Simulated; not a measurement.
# Lu8Si8Al4, PBE: a self-consistent calculation at fixed positions

Program: an electronic-structure code (development build), plane waves with its own PAW datasets. The cell is a slab in vacuum. It was generated, and needn't be a real material.

## Input

Lengths are in Å, energies in eV and positions fractional. Keys for the starting density, mixing and convergence are left out.

```yaml
crystal:
  lattice:
    - [4.019755, 0.0, 0.0]
    - [2.031198, 5.160097, 0.0]
    - [0.0, 0.0, 27.785476]
  atoms:
    - { symbol: Lu, position: [0.812377, 0.763617, 0.044976] }
    - { symbol: Lu, position: [0.183388, 0.096342, 0.207783] }
    - { symbol: Lu, position: [0.43468, 0.571843, 0.382802] }
    - { symbol: Lu, position: [0.820189, 0.954127, 0.553829] }
    - { symbol: Lu, position: [0.464683, 0.589941, 0.140322] }
    - { symbol: Lu, position: [0.834937, 0.92421, 0.31084] }
    - { symbol: Lu, position: [0.10468, 0.34615, 0.463804] }
    - { symbol: Lu, position: [0.311759, 0.734024, 0.651689] }
    - { symbol: Si, position: [0.722372, 0.037112, 0.136089] }
    - { symbol: Si, position: [0.098134, 0.395482, 0.314194] }
    - { symbol: Si, position: [0.403007, 0.801069, 0.485205] }
    - { symbol: Si, position: [0.607804, 0.144709, 0.654564] }
    - { symbol: Si, position: [0.520939, 0.361321, 0.027679] }
    - { symbol: Si, position: [0.875156, 0.783185, 0.223503] }
    - { symbol: Si, position: [0.158488, 0.152551, 0.379131] }
    - { symbol: Si, position: [0.54883, 0.486935, 0.552494] }
    - { symbol: Al, position: [0.196682, 0.181275, 0.095371] }
    - { symbol: Al, position: [0.541849, 0.532617, 0.26182] }
    - { symbol: Al, position: [0.821517, 0.965617, 0.435803] }
    - { symbol: Al, position: [0.015878, 0.403651, 0.594614] }
kpoints:
  mp_grid: { grid: [5, 4, 1], shift: [0.0, 0.0, 0.0] }
magnetization:
  spin_polarized: false
scf:
  occupations: { method: fermi_dirac }
  lower_state_search: "off"
hamiltonian:
  pseudopotentials: { kind: paw }
  xc: pbe
basis:
  ecutwfc: 420
```

## Result

- Free energy: -125100.5346 eV per cell, -6255.0267 eV per atom (its zero depends on the PAW datasets)
- Energy extrapolated to zero smearing: -125100.3638 eV per cell
- Valence electrons: 244
- k-points at the start of the run: 11
- Spin: not polarised

Electrons near each atom are the smooth valence density's integral over a sphere (radii in Å: Lu 1.40, Si 1.40, Al 1.40). The spheres may overlap, only waves up to 11 Å⁻¹ are summed, and the values aren't ionic charges.

| Atom | Electrons |
|---|---|
| Lu 1 | 22.80 |
| Lu 2 | 23.05 |
| Lu 3 | 23.00 |
| Lu 4 | 22.93 |
| Lu 5 | 22.87 |
| Lu 6 | 23.04 |
| Lu 7 | 23.03 |
| Lu 8 | 22.79 |
| Si 9 | 3.57 |
| Si 10 | 3.65 |
| Si 11 | 3.47 |
| Si 12 | 3.09 |
| Si 13 | 3.04 |
| Si 14 | 3.62 |
| Si 15 | 3.72 |
| Si 16 | 3.61 |
| Al 17 | 2.25 |
| Al 18 | 2.15 |
| Al 19 | 2.22 |
| Al 20 | 2.35 |

Long-wave Fourier components of the smooth valence density, as its integral over the cell times exp(-iG·r), in electrons:

| h k l | d, Å | Re | Im |
|---|---|---|---|
| 0 0 1 | 27.785 | -53.7 | -80.8 |
| 0 0 2 | 13.893 | 16.2 | -43.5 |
| 0 0 3 | 9.262 | 7.18 | -9.12 |
| 0 0 4 | 6.946 | -22.1 | -3.95 |
| 0 0 5 | 5.557 | 8.43 | -10.7 |
| 0 1 0 | 5.160 | 7.39 | 43.8 |
| 0 1 1 | 5.073 | -7.08 | 9.77 |
| 0 1 -1 | 5.073 | 0.36 | 12.8 |
| 0 1 2 | 4.837 | 9.19 | -13.7 |
| 0 1 -2 | 4.837 | -49.5 | 15.3 |
| 0 0 6 | 4.631 | 29.6 | -14.9 |
| 0 1 3 | 4.508 | 10.3 | 104 |
| 0 1 -3 | 4.508 | -4.15 | -9.57 |
| 0 1 4 | 4.142 | 69.7 | -67.9 |

This state isn't known to be the ground state.
